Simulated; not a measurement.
# InAg2Tm, r2SCAN: a self-consistent calculation at fixed positions

Program: an electronic-structure code (development build), plane waves with its own PAW datasets. The cell is a known structure type with other elements put in, at an estimated volume. It was generated, and needn't be a real material.

## Input

Lengths are in Å, energies in eV and positions fractional. Keys for the starting density, mixing and convergence are left out.

```yaml
crystal:
  lattice:
    - [0.0, 3.509765, 3.509765]
    - [3.509765, 0.0, 3.509765]
    - [3.509765, 3.509765, 0.0]
  atoms:
    - { symbol: In, position: [0.5, 0.5, 0.5] }
    - { symbol: Ag, position: [0.25, 0.25, 0.25] }
    - { symbol: Ag, position: [0.75, 0.75, 0.75] }
    - { symbol: Tm, position: [0.0, 0.0, 0.0] }
kpoints:
  mp_grid: { grid: [5, 5, 5], shift: [0.0, 0.0, 0.0] }
magnetization:
  spin_polarized: false
scf:
  occupations: { method: cold, width: 0.0252 }
hamiltonian:
  pseudopotentials: { kind: paw }
  xc: r2scan
basis:
  ecutwfc: 500
```

## Result

- Free energy: -33742.8363 eV per cell, -8435.7091 eV per atom (its zero depends on the PAW datasets)
- Energy extrapolated to zero smearing: -33742.8391 eV per cell
- Valence electrons: 74
- k-points at the start of the run: 63 (the crystal's symmetry wasn't imposed)
- Spin: not polarised

Electrons near each atom are the smooth valence density's integral over a sphere (radii in Å: In 1.40, Ag 1.40, Tm 1.40). The spheres may overlap, only waves up to 11 Å⁻¹ are summed, and the values aren't ionic charges.

| Atom | Electrons |
|---|---|
| In 1 | 11.42 |
| Ag 2 | 18.07 |
| Ag 3 | 18.07 |
| Tm 4 | 20.84 |

Long-wave Fourier components of the smooth valence density, as the integral over the cell of the density times exp(-iG·r), in electrons:

| h k l | d, Å | Re | Im |
|---|---|---|---|
| 0 0 1 | 4.053 | 8.78 | 0.00 |
| 0 1 0 | 4.053 | 8.78 | 0.00 |
| 1 0 0 | 4.053 | 8.78 | 0.00 |
| 1 1 1 | 4.053 | 8.78 | 0.00 |
| 0 1 1 | 3.510 | -2.32 | 0.00 |
| 1 0 1 | 3.510 | -2.32 | 0.00 |
| 1 1 0 | 3.510 | -2.32 | 0.00 |
| 0 1 -1 | 2.482 | 41.7 | 0.00 |
| 1 0 -1 | 2.482 | 41.7 | 0.00 |
| 1 1 2 | 2.482 | 41.7 | 0.00 |
| 1 2 1 | 2.482 | 41.7 | 0.00 |
| 1 -1 0 | 2.482 | 41.7 | 0.00 |
| 2 1 1 | 2.482 | 41.7 | 0.00 |
| 0 1 2 | 2.116 | 7.23 | 0.00 |

This state isn't known to be the ground state. Spin polarisation was switched off, and a magnetic state may lie much lower.
